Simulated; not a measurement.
# Cr6Rh2, PBE: a self-consistent calculation at fixed positions

Program: an electronic-structure code (development build), plane waves with its own PAW datasets. The cell is a known structure type with other elements put in, at an estimated volume. It was generated, and needn't be a real material.

## Input

Lengths are in Å, energies in eV and positions fractional. Keys for the starting density, mixing and convergence are left out.

```yaml
crystal:
  lattice:
    - [4.649275, 0.0, 0.0]
    - [0.0, 4.649275, 0.0]
    - [0.0, 0.0, 4.649275]
  atoms:
    - { symbol: Cr, position: [0.25, 0.0, 0.5] }
    - { symbol: Cr, position: [0.5, 0.75, 0.0] }
    - { symbol: Cr, position: [0.75, 0.0, 0.5] }
    - { symbol: Cr, position: [0.5, 0.25, 0.0] }
    - { symbol: Cr, position: [0.0, 0.5, 0.75] }
    - { symbol: Cr, position: [0.0, 0.5, 0.25] }
    - { symbol: Rh, position: [0.0, 0.0, 0.0] }
    - { symbol: Rh, position: [0.5, 0.5, 0.5] }
kpoints:
  mp_grid: { grid: [4, 4, 4], shift: [0.5, 0.5, 0.5] }
magnetization:
  spin_polarized: false
scf:
  occupations: { method: fermi_dirac }
  lower_state_search: "off"
hamiltonian:
  pseudopotentials: { kind: paw }
  xc: pbe
basis:
  ecutwfc: 420
```

## Result

- Free energy: -33072.0854 eV per cell, -4134.0107 eV per atom (its zero depends on the PAW datasets)
- Energy extrapolated to zero smearing: -33071.9005 eV per cell
- Valence electrons: 118
- k-points at the start of the run: 4
- Spin: not polarised

Electrons near each atom are the smooth valence density's integral over a sphere (radii in Å: Cr 1.40, Rh 1.40). The spheres may overlap, only waves up to 11 Å⁻¹ are summed, and the values aren't ionic charges.

| Atom | Electrons |
|---|---|
| Cr 1 | 13.81 |
| Cr 2 | 13.81 |
| Cr 3 | 13.81 |
| Cr 4 | 13.81 |
| Cr 5 | 13.81 |
| Cr 6 | 13.81 |
| Rh 7 | 16.66 |
| Rh 8 | 16.66 |

Long-wave Fourier components of the smooth valence density, as its integral over the cell times exp(-iG·r), in electrons:

| h k l | d, Å | Re | Im |
|---|---|---|---|
| 0 1 1 | 3.288 | 3.02 | 0.00 |
| 0 1 -1 | 3.288 | 3.02 | 0.00 |
| 1 0 1 | 3.288 | 3.02 | 0.00 |
| 1 0 -1 | 3.288 | 3.02 | 0.00 |
| 1 1 0 | 3.288 | 3.02 | 0.00 |
| 1 -1 0 | 3.288 | 3.02 | 0.00 |
| 0 0 2 | 2.325 | 31.8 | 0.00 |
| 0 2 0 | 2.325 | 31.8 | 0.00 |
| 2 0 0 | 2.325 | 31.8 | 0.00 |
| 0 1 2 | 2.079 | 27.3 | 0.00 |
| 0 1 -2 | 2.079 | 27.3 | 0.00 |
| 0 2 1 | 2.079 | -27.3 | 0.00 |
| 0 2 -1 | 2.079 | -27.3 | 0.00 |
| 1 0 2 | 2.079 | -27.3 | 0.00 |

This state isn't known to be the ground state.
